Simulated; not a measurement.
# N2Cu2O2C2, PBE: a self-consistent calculation at fixed positions

Program: an electronic-structure code (development build), plane waves with its own PAW datasets. The cell is a known structure type with other elements put in, at an estimated volume. It was generated, and needn't be a real material.

## Input

Lengths are in Å, energies in eV and positions fractional. Keys for the starting density, mixing and convergence are left out.

```yaml
crystal:
  lattice:
    - [5.240053, 0.0, 0.0]
    - [0.0, 6.100789, 0.0]
    - [0.0, 0.0, 3.270605]
  atoms:
    - { symbol: "N", position: [0.7865, 0.25, 0.2211] }
    - { symbol: "N", position: [0.2135, 0.75, 0.7789] }
    - { symbol: Cu, position: [0.0, 0.0, 0.0] }
    - { symbol: Cu, position: [0.0, 0.5, 0.0] }
    - { symbol: O, position: [0.3772, 0.25, 0.4415] }
    - { symbol: O, position: [0.6228, 0.75, 0.5585] }
    - { symbol: C, position: [0.5792, 0.25, 0.3259] }
    - { symbol: C, position: [0.4208, 0.75, 0.6741] }
kpoints:
  mp_grid: { grid: [4, 3, 6], shift: [0.5, 0.5, 0.0] }
magnetization:
  spin_polarized: false
scf:
  occupations: { method: fermi_dirac }
  lower_state_search: "off"
hamiltonian:
  pseudopotentials: { kind: paw }
  xc: pbe
basis:
  ecutwfc: 420
```

## Result

- Free energy: -15650.7594 eV per cell, -1956.3449 eV per atom (its zero depends on the PAW datasets)
- Energy extrapolated to zero smearing: -15650.7594 eV per cell
- Valence electrons: 68
- k-points at the start of the run: 24
- Spin: not polarised

Electrons near each atom are the smooth valence density's integral over a sphere (radii in Å: N 1.02, Cu 1.40, O 0.95, C 1.06). The spheres may overlap, only waves up to 11 Å⁻¹ are summed, and the values aren't ionic charges.

| Atom | Electrons |
|---|---|
| N 1 | 5.54 |
| N 2 | 5.54 |
| Cu 3 | 18.35 |
| Cu 4 | 18.35 |
| O 5 | 6.11 |
| O 6 | 6.11 |
| C 7 | 6.21 |
| C 8 | 6.21 |

Long-wave Fourier components of the smooth valence density, as its integral over the cell times exp(-iG·r), in electrons:

| h k l | d, Å | Re | Im |
|---|---|---|---|
| 1 0 0 | 5.240 | 23.1 | 0.00 |
| 1 1 0 | 3.975 | 3.44 | 0.00 |
| 1 -1 0 | 3.975 | -3.44 | 0.00 |
| 0 0 1 | 3.271 | 20.6 | 0.00 |
| 0 2 0 | 3.050 | 9.02 | 0.00 |
| 0 1 1 | 2.882 | -13.2 | 0.00 |
| 0 1 -1 | 2.882 | 13.2 | 0.00 |
| 1 0 1 | 2.775 | 41.2 | 0.00 |
| 1 0 -1 | 2.775 | 29.7 | 0.00 |
| 1 2 0 | 2.636 | 35.1 | 0.00 |
| 1 -2 0 | 2.636 | 35.1 | 0.00 |
| 2 0 0 | 2.620 | 23.8 | 0.00 |
| 1 1 1 | 2.526 | 8.76 | 0.00 |
| 1 1 -1 | 2.526 | 1.94 | 0.00 |

This state isn't known to be the ground state.
